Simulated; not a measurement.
# Dy2H6O6, r2SCAN: a self-consistent calculation at fixed positions

Program: an electronic-structure code (development build), plane waves with its own PAW datasets. The cell is a slab in vacuum. It was generated, and needn't be a real material.

## Input

Lengths are in Å, energies in eV and positions fractional. Keys for the starting density, mixing and convergence are left out.

```yaml
crystal:
  lattice:
    - [6.359448, 0.0, 0.0]
    - [-2.918184, -5.381074, 0.0]
    - [0.0, 0.0, 16.393113]
  atoms:
    - { symbol: Dy, position: [0.653285, 0.274935, 0.163916] }
    - { symbol: Dy, position: [0.355715, 0.679616, 0.052523] }
    - { symbol: H, position: [0.150763, 0.233153, 0.162619] }
    - { symbol: H, position: [0.289285, 0.117189, 0.05869] }
    - { symbol: H, position: [0.147865, 0.829144, 0.165601] }
    - { symbol: H, position: [0.848676, 0.699405, 0.054106] }
    - { symbol: H, position: [0.715602, 0.810671, 0.162681] }
    - { symbol: H, position: [0.848717, 0.126612, 0.057748] }
    - { symbol: O, position: [0.315945, 0.357653, 0.173021] }
    - { symbol: O, position: [0.384386, 0.079275, 0.054994] }
    - { symbol: O, position: [0.07946, 0.637035, 0.163188] }
    - { symbol: O, position: [0.705233, 0.599854, 0.061082] }
    - { symbol: O, position: [0.613487, 0.892924, 0.169972] }
    - { symbol: O, position: [0.904433, 0.293624, 0.053951] }
kpoints:
  mp_grid: { grid: [3, 4, 1], shift: [0.0, 0.5, 0.0] }
magnetization:
  spin_polarized: false
scf:
  occupations: { method: fermi_dirac, width: 0.0816 }
  lower_state_search: standard
hamiltonian:
  pseudopotentials: { kind: paw }
  xc: r2scan
basis:
  ecutwfc: 500
```

## Result

- Free energy: -24737.0029 eV per cell, -1766.9288 eV per atom (its zero depends on the PAW datasets)
- Energy extrapolated to zero smearing: -24736.7884 eV per cell
- Valence electrons: 82
- k-points at the start of the run: 6
- Spin: not polarised

Electrons near each atom are the smooth valence density's integral over a sphere (radii in Å: Dy 1.40, H 0.66, O 0.95). The spheres may overlap, only waves up to 11 Å⁻¹ are summed, and the values aren't ionic charges.

| Atom | Electrons |
|---|---|
| Dy 1 | 17.68 |
| Dy 2 | 17.59 |
| H 3 | 1.04 |
| H 4 | 1.85 |
| H 5 | 0.90 |
| H 6 | 1.51 |
| H 7 | 0.97 |
| H 8 | 1.23 |
| O 9 | 5.78 |
| O 10 | 6.08 |
| O 11 | 5.72 |
| O 12 | 5.96 |
| O 13 | 5.82 |
| O 14 | 5.86 |

Long-wave Fourier components of the smooth valence density, as its integral over the cell times exp(-iG·r), in electrons:

| h k l | d, Å | Re | Im |
|---|---|---|---|
| 0 0 1 | 16.393 | 58.3 | -48.6 |
| 0 0 2 | 8.197 | 10.8 | -58.2 |
| 1 0 0 | 5.590 | -21.2 | 1.27 |
| 0 0 3 | 5.464 | -17.5 | -31.4 |
| 0 1 0 | 5.381 | -12.2 | -2.63 |
| 1 -1 0 | 5.358 | -20.4 | 2.74 |
| 1 0 1 | 5.291 | -10.0 | 10.2 |
| 1 0 -1 | 5.291 | -20.1 | -14.9 |
| 0 1 1 | 5.113 | -16.3 | 9.26 |
| 0 1 -1 | 5.113 | -2.17 | -3.88 |
| 1 -1 1 | 5.093 | -16.6 | 17.3 |
| 1 -1 -1 | 5.093 | -12.1 | -7.55 |
| 1 0 2 | 4.618 | 0.70 | 5.57 |
| 1 0 -2 | 4.618 | -6.27 | -24.2 |

This state isn't known to be the ground state.
